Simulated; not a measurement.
# Tb2O4, PBEsol +U: a self-consistent calculation at fixed positions

Program: an electronic-structure code (development build), plane waves with its own PAW datasets. The cell is a known structure type with other elements put in, at an estimated volume. It was generated, and needn't be a real material.

## Input

Lengths are in Å, energies in eV and positions fractional. Keys for the starting density, mixing and convergence are left out.

```yaml
crystal:
  lattice:
    - [2.63483909, 2.63483909, 0.0]
    - [-2.63483909, 2.63483909, 0.0]
    - [0.0, 0.0, 5.26967818]
  atoms:
    - { symbol: Tb, position: [0.0, 0.0, 0.0], spin: 7.0 }
    - { symbol: Tb, position: [0.5, 0.5, 0.5], spin: -7.0 }
    - { symbol: O, position: [0.5, 0.0, 0.25] }
    - { symbol: O, position: [0.0, 0.5, 0.75] }
    - { symbol: O, position: [0.5, 0.0, 0.75] }
    - { symbol: O, position: [0.0, 0.5, 0.25] }
kpoints:
  mp_grid: { grid: [5, 5, 4], shift: [0.5, 0.5, 0.0] }
magnetization:
  spin_polarized: true
scf:
  occupations: { method: fermi_dirac }
hamiltonian:
  pseudopotentials: { kind: paw }
  xc: pbesol
  hubbard:
    projectors: all-electron-ortho-atomic
    sites: [{ species: Tb, l: f, u_eff: 5.62 }]
basis:
  ecutwfc: 420
```

## Result

- Free energy: -21923.3276 eV per cell, -3653.8879 eV per atom (its zero depends on the PAW datasets)
- Energy extrapolated to zero smearing: -21923.2769 eV per cell
- Valence electrons: 62
- k-points at the start of the run: 18
- Spin: collinear
- Total spin moment of the cell: about 0.0 μB

Electrons near each atom are the smooth valence density's integral over a sphere (radii in Å: Tb 1.40, O 0.95). The spheres may overlap, only waves up to 11 Å⁻¹ are summed, and the values aren't ionic charges. The spin moments are the program's own, from other spheres that don't overlap.

| Atom | Electrons | Spin moment, μB |
|---|---|---|
| Tb 1 | 16.89 | 6.31 |
| Tb 2 | 16.89 | -6.31 |
| O 3 | 5.68 | 0.00 |
| O 4 | 5.68 | 0.00 |
| O 5 | 5.68 | 0.00 |
| O 6 | 5.68 | 0.00 |

Long-wave Fourier components of the smooth valence density, as its integral over the cell times exp(-iG·r), in electrons:

| h k l | d, Å | Re | Im |
|---|---|---|---|
| 0 1 1 | 3.042 | 23.1 | 0.00 |
| 0 1 -1 | 3.042 | 23.1 | 0.00 |
| 1 0 1 | 3.042 | 23.1 | 0.00 |
| 1 0 -1 | 3.042 | 23.1 | 0.00 |
| 0 0 2 | 2.635 | 3.94 | 0.00 |
| 1 1 0 | 2.635 | 3.94 | 0.00 |
| 1 -1 0 | 2.635 | 3.94 | 0.00 |
| 0 2 0 | 1.863 | 24.3 | 0.00 |
| 1 1 2 | 1.863 | 24.3 | 0.00 |
| 1 1 -2 | 1.863 | 24.3 | 0.00 |
| 1 -1 2 | 1.863 | 24.3 | 0.00 |
| 1 -1 -2 | 1.863 | 24.3 | 0.00 |
| 2 0 0 | 1.863 | 24.3 | 0.00 |
| 0 1 3 | 1.589 | 10.1 | 0.00 |

This state isn't known to be the ground state. An open f shell has many self-consistent states, and a run often ends in a higher one.
